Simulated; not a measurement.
# Ti4Fe7Au, a composed functional: a self-consistent calculation at fixed positions

Program: an electronic-structure code (development build), plane waves with its own PAW datasets. The cell is a crystal's, with a point defect. It was generated, and needn't be a real material.

## Input

Lengths are in Å, energies in eV and positions fractional. Keys for the starting density, mixing and convergence are left out.

```yaml
crystal:
  lattice:
    - [2.37129, 4.108597, -0.107947]
    - [-2.449772, 4.153908, -0.107026]
    - [-0.001501, -0.202292, 8.267074]
  atoms:
    - { symbol: Ti, position: [0.340103, 0.321897, 0.074432] }
    - { symbol: Ti, position: [0.662045, 0.676128, 0.563086] }
    - { symbol: Ti, position: [0.357191, 0.314966, 0.433898] }
    - { symbol: Ti, position: [0.692983, 0.644911, 0.939935] }
    - { symbol: Fe, position: [0.825786, 0.84379, 0.243131] }
    - { symbol: Fe, position: [0.15493, 0.663029, 0.749508] }
    - { symbol: Fe, position: [0.362201, 0.826021, 0.261704] }
    - { symbol: Fe, position: [0.161925, 0.185169, 0.747629] }
    - { symbol: Fe, position: [0.831859, 0.347795, 0.25839] }
    - { symbol: Au, position: [0.660069, 0.176236, 0.758966] }
    - { symbol: Fe, position: [0.991604, 0.976677, 0.99664] }
    - { symbol: Fe, position: [0.005149, 0.017687, 0.48143] }
kpoints:
  mp_grid: { grid: [4, 4, 2], shift: [0.0, 0.0, 0.5] }
magnetization:
  spin_polarized: false
scf:
  occupations: { method: gaussian, width: 0.0845 }
  lower_state_search: "off"
hamiltonian:
  pseudopotentials: { kind: paw }
  xc: { exchange: { slater: 0.43, pbe: 0.57 }, correlation: pbesol }
basis:
  ecutwfc: 420
```

## Result

- Free energy: -54022.8555 eV per cell, -4501.9046 eV per atom (its zero depends on the PAW datasets)
- Energy extrapolated to zero smearing: -54022.8238 eV per cell
- Valence electrons: 179
- k-points at the start of the run: 16
- Spin: not polarised

Electrons near each atom are the smooth valence density's integral over a sphere (radii in Å: Ti 1.40, Fe 1.40, Au 1.40). The spheres may overlap, only waves up to 11 Å⁻¹ are summed, and the values aren't ionic charges.

| Atom | Electrons |
|---|---|
| Ti 1 | 10.82 |
| Ti 2 | 10.84 |
| Ti 3 | 10.88 |
| Ti 4 | 10.86 |
| Fe 5 | 16.14 |
| Fe 6 | 16.18 |
| Fe 7 | 16.13 |
| Fe 8 | 16.21 |
| Fe 9 | 16.10 |
| Au 10 | 18.44 |
| Fe 11 | 16.02 |
| Fe 12 | 16.00 |

Long-wave Fourier components of the smooth valence density, as its integral over the cell times exp(-iG·r), in electrons:

| h k l | d, Å | Re | Im |
|---|---|---|---|
| 0 0 1 | 8.259 | -0.61 | -0.05 |
| 0 1 0 | 4.197 | 20.0 | -2.63 |
| 0 0 2 | 4.130 | -30.1 | 6.15 |
| 1 0 0 | 4.129 | 19.0 | 4.94 |
| 1 1 0 | 4.127 | 17.4 | 1.96 |
| 0 1 -1 | 3.780 | -13.4 | 5.10 |
| 1 1 -1 | 3.768 | 12.8 | 6.68 |
| 1 0 -1 | 3.732 | -8.75 | 0.07 |
| 0 1 1 | 3.705 | 11.3 | -0.19 |
| 1 0 1 | 3.655 | 13.2 | 5.85 |
| 1 1 1 | 3.619 | -14.2 | 6.50 |
| 1 1 -2 | 2.996 | 1.94 | -6.58 |
| 0 1 -2 | 2.981 | 2.53 | -1.17 |
| 1 0 -2 | 2.959 | 4.22 | -1.87 |

This state isn't known to be the ground state.
